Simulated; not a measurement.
# NiF2Br2, r2SCAN: a self-consistent calculation at fixed positions

Program: an electronic-structure code (development build), plane waves with its own PAW datasets. The cell is a known structure type with other elements put in, at an estimated volume. It was generated, and needn't be a real material.

## Input

Lengths are in Å, energies in eV and positions fractional. Keys for the starting density, mixing and convergence are left out.

```yaml
crystal:
  lattice:
    - [4.18939738, 4.18939738, 0.0]
    - [4.18939738, -4.18939738, 0.0]
    - [0.0, 0.0, -4.04730091]
  atoms:
    - { symbol: Ni, position: [0.0, 0.0, 0.0] }
    - { symbol: F, position: [0.25, 0.75, 0.0] }
    - { symbol: F, position: [0.75, 0.25, 0.0] }
    - { symbol: Br, position: [0.233, 0.233, 0.5] }
    - { symbol: Br, position: [0.767, 0.767, 0.5] }
kpoints:
  mp_grid: { grid: [3, 3, 5], shift: [0.0, 0.0, 0.0] }
magnetization:
  spin_polarized: false
scf:
  occupations: { method: fermi_dirac }
  lower_state_search: "off"
hamiltonian:
  pseudopotentials: { kind: paw }
  xc: r2scan
basis:
  ecutwfc: 500
```

## Result

- Free energy: -13046.1189 eV per cell, -2609.2238 eV per atom (its zero depends on the PAW datasets)
- Energy extrapolated to zero smearing: -13046.0171 eV per cell
- Valence electrons: 46
- k-points at the start of the run: 12
- Spin: not polarised

Electrons near each atom are the smooth valence density's integral over a sphere (radii in Å: Ni 1.38, F 0.96, Br 1.40). The spheres may overlap, only waves up to 11 Å⁻¹ are summed, and the values aren't ionic charges.

| Atom | Electrons |
|---|---|
| Ni 1 | 16.82 |
| F 2 | 6.55 |
| F 3 | 6.55 |
| Br 4 | 5.74 |
| Br 5 | 5.74 |

Long-wave Fourier components of the smooth valence density, as its integral over the cell times exp(-iG·r), in electrons:

| h k l | d, Å | Re | Im |
|---|---|---|---|
| 0 1 0 | 5.925 | 17.5 | 0.00 |
| 1 0 0 | 5.925 | 17.5 | 0.00 |
| 1 1 0 | 4.189 | 19.1 | 0.00 |
| 1 -1 0 | 4.189 | 10.9 | 0.00 |
| 0 0 1 | 4.047 | 18.9 | 0.00 |
| 0 1 1 | 3.342 | 13.2 | 0.00 |
| 0 1 -1 | 3.342 | 13.2 | 0.00 |
| 1 0 1 | 3.342 | 13.2 | 0.00 |
| 1 0 -1 | 3.342 | 13.2 | 0.00 |
| 0 2 0 | 2.962 | -2.77 | 0.00 |
| 2 0 0 | 2.962 | -2.77 | 0.00 |
| 1 1 1 | 2.911 | 29.0 | 0.00 |
| 1 1 -1 | 2.911 | 29.0 | 0.00 |
| 1 -1 1 | 2.911 | -2.74 | 0.00 |

This state isn't known to be the ground state.
